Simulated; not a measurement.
# NdSn3, a composed functional: a self-consistent calculation at fixed positions

Program: an electronic-structure code (development build), plane waves with its own PAW datasets. The cell is a crystal's, with a point defect. It was generated, and needn't be a real material.

## Input

Lengths are in Å, energies in eV and positions fractional. Keys for the starting density, mixing and convergence are left out.

```yaml
crystal:
  lattice:
    - [4.290671, -0.026778, 0.010822]
    - [-0.026778, 4.2659, 0.010953]
    - [0.010822, 0.010953, 4.255749]
  atoms:
    - { symbol: Nd, position: [0.002804, 0.0077, 0.998886] }
    - { symbol: Sn, position: [0.006719, 0.516048, 0.501669] }
    - { symbol: Sn, position: [0.505475, 0.004917, 0.496724] }
    - { symbol: Sn, position: [0.495945, 0.499301, 0.007705] }
kpoints:
  mp_grid: { grid: [4, 4, 4], shift: [0.5, 0.5, 0.5] }
magnetization:
  spin_polarized: false
scf:
  occupations: { method: fermi_dirac, width: 0.0177 }
  lower_state_search: "off"
hamiltonian:
  pseudopotentials: { kind: paw }
  xc: { exchange: { b88: 0.33, rpbe: 0.67 }, correlation: lyp }
basis:
  ecutwfc: 420
```

## Result

- Free energy: -25435.2192 eV per cell, -6358.8048 eV per atom (its zero depends on the PAW datasets)
- Energy extrapolated to zero smearing: -25435.2154 eV per cell
- Valence electrons: 56
- k-points at the start of the run: 32
- Spin: not polarised

Electrons near each atom are the smooth valence density's integral over a sphere (radii in Å: Nd 1.40, Sn 1.40). The spheres may overlap, only waves up to 11 Å⁻¹ are summed, and the values aren't ionic charges.

| Atom | Electrons |
|---|---|
| Nd 1 | 11.99 |
| Sn 2 | 12.62 |
| Sn 3 | 12.62 |
| Sn 4 | 12.62 |

Long-wave Fourier components of the smooth valence density, as the integral over the cell of the density times exp(-iG·r), in electrons:

| h k l | d, Å | Re | Im |
|---|---|---|---|
| 1 0 0 | 4.290 | -0.99 | -0.51 |
| 0 1 0 | 4.266 | -0.96 | 0.22 |
| 0 0 1 | 4.256 | -1.01 | -0.54 |
| 1 -1 0 | 3.044 | -1.64 | -0.08 |
| 1 0 1 | 3.029 | -1.65 | 0.44 |
| 0 1 1 | 3.021 | -1.72 | -0.74 |
| 1 0 -1 | 3.014 | -1.67 | -0.96 |
| 1 1 0 | 3.006 | -1.60 | 1.52 |
| 0 1 -1 | 3.005 | -1.71 | -1.11 |
| 1 -1 -1 | 2.476 | 25.2 | 0.89 |
| 1 -1 1 | 2.476 | 25.2 | 0.44 |
| 1 1 1 | 2.464 | 25.0 | -1.74 |
| 1 1 -1 | 2.447 | 24.7 | -1.28 |
| 2 0 0 | 2.145 | 20.7 | -0.71 |

This state isn't known to be the ground state. Spin polarisation was switched off, and a magnetic state may lie much lower.
